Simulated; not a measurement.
# O4Au2Ag2, r2SCAN: a self-consistent calculation at fixed positions

Program: an electronic-structure code (development build), plane waves with its own PAW datasets. The cell is a known structure type with other elements put in, then strained and with its atoms displaced. It was generated, and needn't be a real material.

## Input

Lengths are in Å, energies in eV and positions fractional. Keys for the starting density, mixing and convergence are left out.

```yaml
crystal:
  lattice:
    - [2.953472, 0.094231, -0.135754]
    - [-1.395129, 2.59786, 0.059928]
    - [-0.58134, -0.039304, 12.504263]
  atoms:
    - { symbol: O, position: [0.359793, 0.717022, 0.075766] }
    - { symbol: O, position: [0.654936, 0.330145, 0.570696] }
    - { symbol: O, position: [0.312797, 0.632704, 0.428182] }
    - { symbol: O, position: [0.665335, 0.362634, 0.931948] }
    - { symbol: Au, position: [0.323292, 0.653355, 0.257179] }
    - { symbol: Au, position: [0.68409, 0.326036, 0.751658] }
    - { symbol: Ag, position: [0.983627, 0.98898, 0.004505] }
    - { symbol: Ag, position: [0.002185, 0.968161, 0.498848] }
kpoints:
  mp_grid: { grid: [7, 7, 2], shift: [0.0, 0.5, 0.0] }
magnetization:
  spin_polarized: false
scf:
  occupations: { method: fermi_dirac }
  lower_state_search: "off"
hamiltonian:
  pseudopotentials: { kind: paw }
  xc: r2scan
basis:
  ecutwfc: 500
```

## Result

- Free energy: -43793.9329 eV per cell, -5474.2416 eV per atom (its zero depends on the PAW datasets)
- Energy extrapolated to zero smearing: -43793.8627 eV per cell
- Valence electrons: 100
- k-points at the start of the run: 50
- Spin: not polarised

Electrons near each atom are the smooth valence density's integral over a sphere (radii in Å: O 0.95, Au 1.40, Ag 1.40). The spheres may overlap, only waves up to 11 Å⁻¹ are summed, and the values aren't ionic charges.

| Atom | Electrons |
|---|---|
| O 1 | 5.82 |
| O 2 | 5.78 |
| O 3 | 5.82 |
| O 4 | 5.79 |
| Au 5 | 17.77 |
| Au 6 | 17.71 |
| Ag 7 | 19.53 |
| Ag 8 | 19.39 |

Long-wave Fourier components of the smooth valence density, as its integral over the cell times exp(-iG·r), in electrons:

| h k l | d, Å | Re | Im |
|---|---|---|---|
| 0 0 1 | 12.464 | -0.67 | -0.93 |
| 0 0 2 | 6.232 | 14.3 | 0.86 |
| 0 0 3 | 4.155 | 1.32 | -1.89 |
| 0 0 4 | 3.116 | 45.6 | -3.59 |
| 0 1 0 | 2.641 | 3.66 | 2.64 |
| 1 0 0 | 2.640 | 5.42 | 1.18 |
| 1 0 -1 | 2.627 | 23.8 | 2.47 |
| 0 1 -1 | 2.585 | -21.6 | -1.07 |
| 0 1 1 | 2.583 | 24.5 | -0.38 |
| 1 0 1 | 2.540 | -24.2 | 2.50 |
| 1 0 -2 | 2.507 | 23.7 | 0.84 |
| 1 -1 0 | 2.503 | 3.55 | -1.53 |
| 0 0 5 | 2.493 | -1.91 | -1.01 |
| 1 -1 -1 | 2.492 | -21.7 | 2.74 |

This state isn't known to be the ground state.
